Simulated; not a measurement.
# Hg2Pr2Cs2Se5S, a composed functional: a self-consistent calculation at fixed positions

Program: an electronic-structure code (development build), plane waves with its own PAW datasets. The cell is a crystal's, with a point defect. It was generated, and needn't be a real material.

## Input

Lengths are in Å, energies in eV and positions fractional. Keys for the starting density, mixing and convergence are left out.

```yaml
crystal:
  lattice:
    - [4.342789, 9.7e-05, 0.041037]
    - [2.171218, -7.926952, 0.064035]
    - [-0.106354, 0.062171, -11.317074]
  atoms:
    - { symbol: Hg, position: [0.428181, 0.078997, 0.736751] }
    - { symbol: Hg, position: [0.545853, 0.91715, 0.256952] }
    - { symbol: Pr, position: [0.012081, 0.995207, 0.000253] }
    - { symbol: Pr, position: [0.043475, 0.963546, 0.506315] }
    - { symbol: Cs, position: [0.804213, 0.510918, 0.747742] }
    - { symbol: Cs, position: [0.209266, 0.497781, 0.24746] }
    - { symbol: Se, position: [0.366916, 0.235092, 0.944278] }
    - { symbol: Se, position: [0.633918, 0.727681, 0.44722] }
    - { symbol: Se, position: [0.584125, 0.731322, 0.047922] }
    - { symbol: Se, position: [0.365939, 0.246668, 0.539145] }
    - { symbol: S, position: [0.05821, 0.909831, 0.742506] }
    - { symbol: Se, position: [0.968817, 0.111927, 0.253605] }
kpoints:
  mp_grid: { grid: [4, 3, 2], shift: [0.0, 0.5, 0.0] }
magnetization:
  spin_polarized: false
scf:
  occupations: { method: fermi_dirac }
  lower_state_search: "off"
hamiltonian:
  pseudopotentials: { kind: paw }
  xc: { exchange: rpbe, correlation: pbe }
basis:
  ecutwfc: 420
```

## Result

- Free energy: -81200.0024 eV per cell, -6766.6669 eV per atom (its zero depends on the PAW datasets)
- Energy extrapolated to zero smearing: -81199.4705 eV per cell
- Valence electrons: 170
- k-points at the start of the run: 14
- Spin: not polarised

Electrons near each atom are the smooth valence density's integral over a sphere (radii in Å: Hg 1.40, Pr 1.40, Cs 1.40, Se 1.40, S 1.32). The spheres may overlap, only waves up to 11 Å⁻¹ are summed, and the values aren't ionic charges.

| Atom | Electrons |
|---|---|
| Hg 1 | 18.70 |
| Hg 2 | 18.63 |
| Pr 3 | 10.36 |
| Pr 4 | 10.40 |
| Cs 5 | 6.70 |
| Cs 6 | 6.71 |
| Se 7 | 15.07 |
| Se 8 | 15.08 |
| Se 9 | 15.01 |
| Se 10 | 14.99 |
| S 11 | 5.44 |
| Se 12 | 15.08 |

Long-wave Fourier components of the smooth valence density, as its integral over the cell times exp(-iG·r), in electrons:

| h k l | d, Å | Re | Im |
|---|---|---|---|
| 0 0 1 | 11.315 | -3.36 | -9.99 |
| 0 1 0 | 7.927 | 53.4 | -3.39 |
| 0 1 -1 | 6.526 | -23.1 | 3.61 |
| 0 1 1 | 6.459 | 21.2 | -5.44 |
| 0 0 2 | 5.657 | 0.42 | 0.76 |
| 0 1 -2 | 4.629 | -15.9 | 8.26 |
| 0 1 2 | 4.581 | -15.0 | 6.27 |
| 1 0 0 | 4.188 | -30.8 | -7.30 |
| 1 1 0 | 4.188 | -36.3 | -14.6 |
| 0 2 0 | 3.963 | -6.64 | -14.7 |
| 1 1 -1 | 3.955 | 17.7 | 7.16 |
| 1 0 -1 | 3.947 | -17.1 | 5.45 |
| 1 0 1 | 3.908 | 15.6 | -7.06 |
| 1 1 1 | 3.901 | -9.48 | -12.1 |

This state isn't known to be the ground state.
